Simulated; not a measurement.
# S7Pd2P2Na2, PBE: a self-consistent calculation at fixed positions

Program: an electronic-structure code (development build), plane waves with its own PAW datasets. The cell is a crystal's, with a point defect. It was generated, and needn't be a real material.

## Input

Lengths are in Å, energies in eV and positions fractional. Keys for the starting density, mixing and convergence are left out.

```yaml
crystal:
  lattice:
    - [0.035328, 7.137445, 0.019946]
    - [7.049727, 0.035328, 0.008924]
    - [3.535059, 3.569694, -5.932364]
  atoms:
    - { symbol: S, position: [0.478762, 0.978919, 0.754765] }
    - { symbol: S, position: [0.98558, 0.813016, 0.720077] }
    - { symbol: S, position: [0.7808, 0.271099, 0.712352] }
    - { symbol: S, position: [0.206391, 0.680189, 0.287232] }
    - { symbol: S, position: [0.996266, 0.21816, 0.271917] }
    - { symbol: S, position: [0.522085, 0.021958, 0.26766] }
    - { symbol: S, position: [0.705991, 0.519622, 0.274779] }
    - { symbol: Pd, position: [0.003977, 0.490852, 0.003931] }
    - { symbol: Pd, position: [0.485054, 0.00065, 0.008087] }
    - { symbol: P, position: [0.251176, 0.769195, 0.495385] }
    - { symbol: P, position: [0.757738, 0.241045, 0.502895] }
    - { symbol: Na, position: [0.244663, 0.243149, 0.507103] }
    - { symbol: Na, position: [0.734525, 0.764325, 0.506978] }
kpoints:
  mp_grid: { grid: [3, 3, 3], shift: [0.5, 0.5, 0.5] }
magnetization:
  spin_polarized: false
scf:
  occupations: { method: fermi_dirac }
  lower_state_search: "off"
hamiltonian:
  pseudopotentials: { kind: paw }
  xc: pbe
basis:
  ecutwfc: 420
```

## Result

- Free energy: -24747.7269 eV per cell, -1903.6713 eV per atom (its zero depends on the PAW datasets)
- Energy extrapolated to zero smearing: -24747.7230 eV per cell
- Valence electrons: 106
- k-points at the start of the run: 14
- Spin: not polarised

Electrons near each atom are the smooth valence density's integral over a sphere (radii in Å: S 1.32, Pd 1.40, P 1.39, Na 1.40). The spheres may overlap, only waves up to 11 Å⁻¹ are summed, and the values aren't ionic charges.

| Atom | Electrons |
|---|---|
| S 1 | 5.75 |
| S 2 | 5.49 |
| S 3 | 5.90 |
| S 4 | 5.44 |
| S 5 | 5.97 |
| S 6 | 5.63 |
| S 7 | 5.44 |
| Pd 8 | 17.60 |
| Pd 9 | 17.96 |
| P 10 | 5.19 |
| P 11 | 6.20 |
| Na 12 | 8.23 |
| Na 13 | 8.20 |

Long-wave Fourier components of the smooth valence density, as its integral over the cell times exp(-iG·r), in electrons:

| h k l | d, Å | Re | Im |
|---|---|---|---|
| 1 0 0 | 6.135 | 0.72 | 3.44 |
| 1 0 1 | 6.105 | -4.91 | -1.52 |
| 0 1 0 | 6.071 | 6.76 | -1.07 |
| 0 1 1 | 6.058 | -2.00 | 5.78 |
| 0 0 1 | 5.947 | 3.18 | -5.43 |
| 1 1 1 | 5.041 | -29.8 | 0.01 |
| 1 -1 0 | 4.991 | -34.6 | -1.61 |
| 1 1 0 | 3.856 | -34.9 | -4.93 |
| 1 1 2 | 3.834 | -35.9 | 1.87 |
| 1 -1 -1 | 3.827 | -38.5 | -2.26 |
| 1 -1 1 | 3.819 | -31.3 | 0.10 |
| 2 0 1 | 3.568 | 38.3 | 4.55 |
| 0 2 1 | 3.525 | 36.2 | -4.09 |
| 1 0 -1 | 3.474 | 1.89 | -2.98 |

This state isn't known to be the ground state.
